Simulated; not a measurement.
# O8Ge2Ta2, PBE: a self-consistent calculation at fixed positions

Program: an electronic-structure code (development build), plane waves with its own PAW datasets. The cell is a known structure type with other elements put in, then strained and with its atoms displaced. It was generated, and needn't be a real material.

## Input

Lengths are in Å, energies in eV and positions fractional. Keys for the starting density, mixing and convergence are left out.

```yaml
crystal:
  lattice:
    - [4.815314, 0.058416, 0.02582]
    - [-0.476144, 5.199163, -0.076315]
    - [0.027635, -0.076305, 5.385771]
  atoms:
    - { symbol: O, position: [0.234836, 0.434871, 0.439104] }
    - { symbol: O, position: [0.72725, 0.057605, 0.451813] }
    - { symbol: O, position: [0.691276, 0.545786, 0.555267] }
    - { symbol: O, position: [0.220968, 0.913283, 0.570944] }
    - { symbol: Ge, position: [0.500744, 0.244643, 0.7156] }
    - { symbol: Ge, position: [0.497831, 0.736513, 0.25871] }
    - { symbol: Ta, position: [0.002453, 0.241338, 0.204494] }
    - { symbol: Ta, position: [0.984014, 0.752298, 0.820934] }
    - { symbol: O, position: [0.245618, 0.030903, 0.032132] }
    - { symbol: O, position: [0.758195, 0.455212, 0.056134] }
    - { symbol: O, position: [0.723341, 0.987456, 0.975841] }
    - { symbol: O, position: [0.266589, 0.532144, 0.968899] }
kpoints:
  mp_grid: { grid: [4, 4, 4], shift: [0.0, 0.0, 0.0] }
magnetization:
  spin_polarized: false
scf:
  occupations: { method: fermi_dirac, width: 0.0126 }
  lower_state_search: "off"
hamiltonian:
  pseudopotentials: { kind: paw }
  xc: pbe
basis:
  ecutwfc: 420
```

## Result

- Free energy: -32995.7396 eV per cell, -2749.6450 eV per atom (its zero depends on the PAW datasets)
- Energy extrapolated to zero smearing: -32995.7384 eV per cell
- Valence electrons: 102
- k-points at the start of the run: 36
- Spin: not polarised

Electrons near each atom are the smooth valence density's integral over a sphere (radii in Å: O 0.95, Ge 1.40, Ta 1.40). The spheres may overlap, only waves up to 11 Å⁻¹ are summed, and the values aren't ionic charges.

| Atom | Electrons |
|---|---|
| O 1 | 5.71 |
| O 2 | 5.68 |
| O 3 | 5.65 |
| O 4 | 5.67 |
| Ge 5 | 12.87 |
| Ge 6 | 12.76 |
| Ta 7 | 11.95 |
| Ta 8 | 11.45 |
| O 9 | 5.77 |
| O 10 | 5.77 |
| O 11 | 5.74 |
| O 12 | 5.70 |

Long-wave Fourier components of the smooth valence density, as its integral over the cell times exp(-iG·r), in electrons:

| h k l | d, Å | Re | Im |
|---|---|---|---|
| 0 0 1 | 5.384 | 4.67 | -1.39 |
| 0 1 0 | 5.203 | -0.21 | -0.81 |
| 1 0 0 | 4.801 | -6.75 | 0.30 |
| 0 1 -1 | 3.796 | -1.11 | -0.12 |
| 0 1 1 | 3.689 | 3.28 | 3.78 |
| 1 -1 0 | 3.676 | 0.73 | 0.91 |
| 1 0 1 | 3.597 | 8.49 | -0.80 |
| 1 0 -1 | 3.569 | 8.21 | 0.83 |
| 1 1 0 | 3.397 | 3.25 | 0.33 |
| 1 -1 1 | 3.074 | 32.1 | 0.30 |
| 1 -1 -1 | 2.999 | -33.7 | 0.70 |
| 1 1 -1 | 2.890 | 26.4 | -1.08 |
| 1 1 1 | 2.856 | -29.2 | -1.14 |
| 0 0 2 | 2.692 | 1.74 | -3.62 |

This state isn't known to be the ground state.
